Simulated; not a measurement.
# K2Br2Zn8Bi, r2SCAN: a self-consistent calculation at fixed positions

Program: an electronic-structure code (development build), plane waves with its own PAW datasets. The cell is a crystal's, with a point defect. It was generated, and needn't be a real material.

## Input

Lengths are in Å, energies in eV and positions fractional. Keys for the starting density, mixing and convergence are left out.

```yaml
crystal:
  lattice:
    - [-0.154482, 6.954163, -0.071]
    - [6.730238, -0.154482, 0.075353]
    - [3.220123, 3.463683, -6.131746]
  atoms:
    - { symbol: K, position: [0.987128, 0.057562, 0.026416] }
    - { symbol: K, position: [0.514187, 0.491344, 0.997307] }
    - { symbol: Br, position: [0.725966, 0.196639, 0.494125] }
    - { symbol: Br, position: [0.258588, 0.742601, 0.490346] }
    - { symbol: Zn, position: [0.801256, 0.301098, 0.710178] }
    - { symbol: Zn, position: [0.295835, 0.478673, 0.734983] }
    - { symbol: Zn, position: [0.440609, 0.94814, 0.718237] }
    - { symbol: Zn, position: [0.986415, 0.831687, 0.688277] }
    - { symbol: Zn, position: [0.696349, 0.509858, 0.306062] }
    - { symbol: Zn, position: [0.160519, 0.677527, 0.274687] }
    - { symbol: Zn, position: [0.029517, 0.19872, 0.263788] }
    - { symbol: Zn, position: [0.514466, 0.975673, 0.312677] }
    - { symbol: Bi, position: [0.717237, 0.768658, 0.54401] }
kpoints:
  mp_grid: { grid: [3, 3, 3], shift: [0.5, 0.0, 0.5] }
magnetization:
  spin_polarized: false
scf:
  occupations: { method: fermi_dirac }
hamiltonian:
  pseudopotentials: { kind: paw }
  xc: r2scan
total_charge: 2
basis:
  ecutwfc: 500
```

## Result

- Free energy: -47684.9804 eV per cell, -3668.0754 eV per atom (its zero depends on the PAW datasets)
- Energy extrapolated to zero smearing: -47684.9140 eV per cell
- Valence electrons: 141
- k-points at the start of the run: 14
- Spin: not polarised

Electrons near each atom are the smooth valence density's integral over a sphere (radii in Å: K 1.40, Br 1.40, Zn 1.40, Bi 1.40). The spheres may overlap, only waves up to 11 Å⁻¹ are summed, and the values aren't ionic charges.

| Atom | Electrons |
|---|---|
| K 1 | 7.99 |
| K 2 | 7.97 |
| Br 3 | 7.09 |
| Br 4 | 7.25 |
| Zn 5 | 11.12 |
| Zn 6 | 11.36 |
| Zn 7 | 11.66 |
| Zn 8 | 11.35 |
| Zn 9 | 11.31 |
| Zn 10 | 11.16 |
| Zn 11 | 11.52 |
| Zn 12 | 11.96 |
| Bi 13 | 13.10 |

Long-wave Fourier components of the smooth valence density, as its integral over the cell times exp(-iG·r), in electrons:

| h k l | d, Å | Re | Im |
|---|---|---|---|
| 0 0 1 | 6.132 | -28.4 | 2.03 |
| 1 0 1 | 6.097 | 3.86 | -18.6 |
| 1 0 0 | 5.994 | -0.54 | 10.4 |
| 0 1 0 | 5.950 | 2.47 | 12.6 |
| 0 1 1 | 5.843 | -8.43 | -16.5 |
| 1 -1 0 | 4.944 | -7.27 | 8.34 |
| 1 1 1 | 4.727 | -2.44 | -0.30 |
| 1 -1 1 | 3.906 | 15.4 | 3.60 |
| 1 -1 -1 | 3.793 | 15.3 | -0.86 |
| 1 1 0 | 3.747 | 14.3 | -5.65 |
| 1 1 2 | 3.741 | 11.9 | 0.58 |
| 1 0 2 | 3.554 | -2.75 | 3.52 |
| 0 1 -1 | 3.527 | -2.27 | -15.3 |
| 1 0 -1 | 3.493 | 3.30 | -6.87 |

This state isn't known to be the ground state.
